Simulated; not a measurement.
# La3Ag3TaGe2, a composed functional: a self-consistent calculation at fixed positions

Program: an electronic-structure code (development build), plane waves with its own PAW datasets. The cell is a crystal's, with a point defect. It was generated, and needn't be a real material.

## Input

Lengths are in Å, energies in eV and positions fractional. Keys for the starting density, mixing and convergence are left out.

```yaml
crystal:
  lattice:
    - [7.353744, -0.057639, 0.046428]
    - [-3.726789, 6.499773, -0.056503]
    - [0.027435, -0.022714, 4.223133]
  atoms:
    - { symbol: La, position: [0.425633, 0.016236, 0.990748] }
    - { symbol: La, position: [0.588528, 0.571195, 0.983468] }
    - { symbol: La, position: [0.999311, 0.420518, 0.007762] }
    - { symbol: Ag, position: [0.772693, 0.008852, 0.512496] }
    - { symbol: Ag, position: [0.253242, 0.25353, 0.52138] }
    - { symbol: Ag, position: [0.017178, 0.762025, 0.488206] }
    - { symbol: Ta, position: [0.673518, 0.330203, 0.479276] }
    - { symbol: Ge, position: [0.339476, 0.677099, 0.515269] }
    - { symbol: Ge, position: [0.991044, 7.2e-05, 0.014391] }
kpoints:
  mp_grid: { grid: [3, 3, 4], shift: [0.0, 0.5, 0.0] }
magnetization:
  spin_polarized: false
scf:
  occupations: { method: fermi_dirac }
  lower_state_search: "off"
hamiltonian:
  pseudopotentials: { kind: paw }
  xc: { exchange: { pbe: 0.18, b88: 0.82 }, correlation: pbe }
basis:
  ecutwfc: 420
```

## Result

- Free energy: -60196.5714 eV per cell, -6688.5079 eV per atom (its zero depends on the PAW datasets)
- Energy extrapolated to zero smearing: -60196.4456 eV per cell
- Valence electrons: 131
- k-points at the start of the run: 19
- Spin: not polarised

Electrons near each atom are the smooth valence density's integral over a sphere (radii in Å: La 1.40, Ag 1.40, Ta 1.40, Ge 1.40). The spheres may overlap, only waves up to 11 Å⁻¹ are summed, and the values aren't ionic charges.

| Atom | Electrons |
|---|---|
| La 1 | 8.38 |
| La 2 | 8.36 |
| La 3 | 8.39 |
| Ag 4 | 18.17 |
| Ag 5 | 18.12 |
| Ag 6 | 18.12 |
| Ta 7 | 11.37 |
| Ge 8 | 13.00 |
| Ge 9 | 12.96 |

Long-wave Fourier components of the smooth valence density, as its integral over the cell times exp(-iG·r), in electrons:

| h k l | d, Å | Re | Im |
|---|---|---|---|
| 0 1 0 | 6.470 | 13.1 | -0.57 |
| 1 -1 0 | 6.436 | 11.8 | 0.84 |
| 1 0 0 | 6.351 | 13.6 | -1.58 |
| 0 0 1 | 4.223 | -35.5 | 1.73 |
| 1 -2 0 | 3.746 | 9.01 | 19.3 |
| 1 1 0 | 3.696 | 13.8 | 19.0 |
| 2 -1 0 | 3.676 | 7.05 | -14.5 |
| 1 -1 1 | 3.557 | -1.60 | -1.19 |
| 0 1 -1 | 3.553 | -0.65 | -2.83 |
| 1 0 1 | 3.526 | 2.67 | 1.72 |
| 0 1 1 | 3.519 | 1.07 | -2.64 |
| 1 0 -1 | 3.507 | -2.02 | 7.57 |
| 1 -1 -1 | 3.505 | 5.34 | -4.40 |
| 0 2 0 | 3.235 | -3.50 | -1.57 |

This state isn't known to be the ground state.
